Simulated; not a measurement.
# Mn2P2Li2, HSE06: a self-consistent calculation at fixed positions

Program: an electronic-structure code (development build), plane waves with its own PAW datasets. The cell is strained, with displaced atoms. It was generated, and needn't be a real material.

## Input

Lengths are in Å, energies in eV and positions fractional. Keys for the starting density, mixing and convergence are left out.

```yaml
crystal:
  lattice:
    - [4.136426, -0.024099, -0.020021]
    - [-0.024099, 4.140322, -0.081204]
    - [-0.028857, -0.117041, 5.925417]
  atoms:
    - { symbol: Mn, position: [0.01022, 0.99966, 0.99237], spin: 4.5 }
    - { symbol: Mn, position: [0.515039, 0.50758, 0.997193], spin: -4.5 }
    - { symbol: P, position: [0.004977, 0.493212, 0.76879], spin: 0.0 }
    - { symbol: P, position: [0.491092, 0.992883, 0.237732], spin: 0.0 }
    - { symbol: Li, position: [0.989896, 0.980979, 0.497499], spin: 0.0 }
    - { symbol: Li, position: [0.494948, 0.502546, 0.497306], spin: 0.0 }
kpoints:
  mp_grid: { grid: [4, 4, 3], shift: [0, 0, 0] }
magnetization:
  spin_polarized: true
scf:
  occupations: { method: cold, width: 0.0849 }
hamiltonian:
  pseudopotentials: { kind: paw }
  xc: hse06
basis:
  ecutwfc: 420
```

## Result

- Free energy: -9722.3618 eV per cell, -1620.3936 eV per atom (its zero depends on the PAW datasets)
- Energy extrapolated to zero smearing: -9722.3618 eV per cell
- Valence electrons: 46
- k-points at the start of the run: 26
- Spin: collinear
- Total spin moment of the cell: about 0.0 μB

Electrons near each atom are the smooth valence density's integral over a sphere (radii in Å: Mn 1.40, P 1.39, Li 1.40). The spheres may overlap, only waves up to 11 Å⁻¹ are summed, and the values aren't ionic charges. The spin moments are the program's own, from other spheres that don't overlap.

| Atom | Electrons | Spin moment, μB |
|---|---|---|
| Mn 1 | 14.21 | 4.10 |
| Mn 2 | 14.22 | -4.09 |
| P 3 | 4.77 | 0.00 |
| P 4 | 4.72 | 0.00 |
| Li 5 | 2.77 | -0.01 |
| Li 6 | 2.77 | 0.01 |

Long-wave Fourier components of the smooth valence density, as its integral over the cell times exp(-iG·r), in electrons:

| h k l | d, Å | Re | Im |
|---|---|---|---|
| 0 0 1 | 5.922 | 22.5 | 0.77 |
| 0 1 0 | 4.138 | 0.00 | 0.90 |
| 1 0 0 | 4.136 | 0.03 | 0.16 |
| 0 1 -1 | 3.456 | -0.30 | 4.80 |
| 1 0 -1 | 3.407 | 0.17 | -4.80 |
| 1 0 1 | 3.375 | 0.07 | 5.22 |
| 0 1 1 | 3.331 | 0.12 | -3.88 |
| 0 0 2 | 2.961 | 20.6 | 1.62 |
| 1 -1 0 | 2.943 | 20.5 | -1.06 |
| 1 1 0 | 2.908 | 20.3 | -1.91 |
| 1 -1 1 | 2.658 | 15.3 | -0.49 |
| 1 1 -1 | 2.647 | 15.3 | -2.87 |
| 1 -1 -1 | 2.614 | 15.2 | -1.61 |
| 1 1 1 | 2.575 | 14.8 | -1.71 |

This state isn't known to be the ground state.
